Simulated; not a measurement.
# O2Cs2Cu2Si, r2SCAN: a self-consistent calculation at fixed positions

Program: an electronic-structure code (development build), plane waves with its own PAW datasets. The cell is a crystal's, with a point defect. It was generated, and needn't be a real material.

## Input

Lengths are in Å, energies in eV and positions fractional. Keys for the starting density, mixing and convergence are left out.

```yaml
crystal:
  lattice:
    - [-5.288181, 0.001373, -0.003644]
    - [0.004227, -0.006211, 6.15106]
    - [0.000732, 5.322271, 3.07014]
  atoms:
    - { symbol: O, position: [0.750087, 0.123953, 0.745477] }
    - { symbol: O, position: [0.264246, 0.865927, 0.258048] }
    - { symbol: Cs, position: [0.731826, 0.686849, 0.640805] }
    - { symbol: Cs, position: [0.25658, 0.310827, 0.357709] }
    - { symbol: Cu, position: [0.007005, 0.003571, 0.011715] }
    - { symbol: Cu, position: [0.507534, 0.98981, 0.012626] }
    - { symbol: Si, position: [0.307662, 0.863028, 0.855] }
kpoints:
  mp_grid: { grid: [4, 4, 4], shift: [0.0, 0.5, 0.0] }
magnetization:
  spin_polarized: false
scf:
  occupations: { method: fermi_dirac }
  lower_state_search: "off"
hamiltonian:
  pseudopotentials: { kind: paw }
  xc: r2scan
basis:
  ecutwfc: 500
```

## Result

- Free energy: -26406.3145 eV per cell, -3772.3306 eV per atom (its zero depends on the PAW datasets)
- Energy extrapolated to zero smearing: -26406.2614 eV per cell
- Valence electrons: 72
- k-points at the start of the run: 32
- Spin: not polarised

Electrons near each atom are the smooth valence density's integral over a sphere (radii in Å: O 0.95, Cs 1.40, Cu 1.40, Si 1.40). The spheres may overlap, only waves up to 11 Å⁻¹ are summed, and the values aren't ionic charges.

| Atom | Electrons |
|---|---|
| O 1 | 5.56 |
| O 2 | 5.62 |
| Cs 3 | 6.71 |
| Cs 4 | 6.75 |
| Cu 5 | 18.96 |
| Cu 6 | 19.50 |
| Si 7 | 4.09 |

Long-wave Fourier components of the smooth valence density, as its integral over the cell times exp(-iG·r), in electrons:

| h k l | d, Å | Re | Im |
|---|---|---|---|
| 0 1 0 | 5.331 | 39.3 | 3.09 |
| 0 0 1 | 5.325 | 27.9 | -0.38 |
| 0 1 1 | 5.322 | 35.8 | 0.96 |
| 1 0 0 | 5.288 | -2.38 | -2.59 |
| 1 -1 0 | 3.757 | -0.86 | 1.65 |
| 1 0 1 | 3.753 | -15.4 | -1.12 |
| 1 -1 -1 | 3.753 | -1.78 | 1.76 |
| 1 1 0 | 3.752 | 0.22 | -3.37 |
| 1 0 -1 | 3.751 | 15.5 | -0.74 |
| 1 1 1 | 3.749 | 1.96 | -0.91 |
| 0 1 -1 | 3.078 | 29.3 | 2.53 |
| 0 2 1 | 3.075 | 43.6 | 0.14 |
| 0 1 2 | 3.072 | 27.2 | -3.13 |
| 0 2 0 | 2.666 | 23.5 | 1.69 |

This state isn't known to be the ground state.
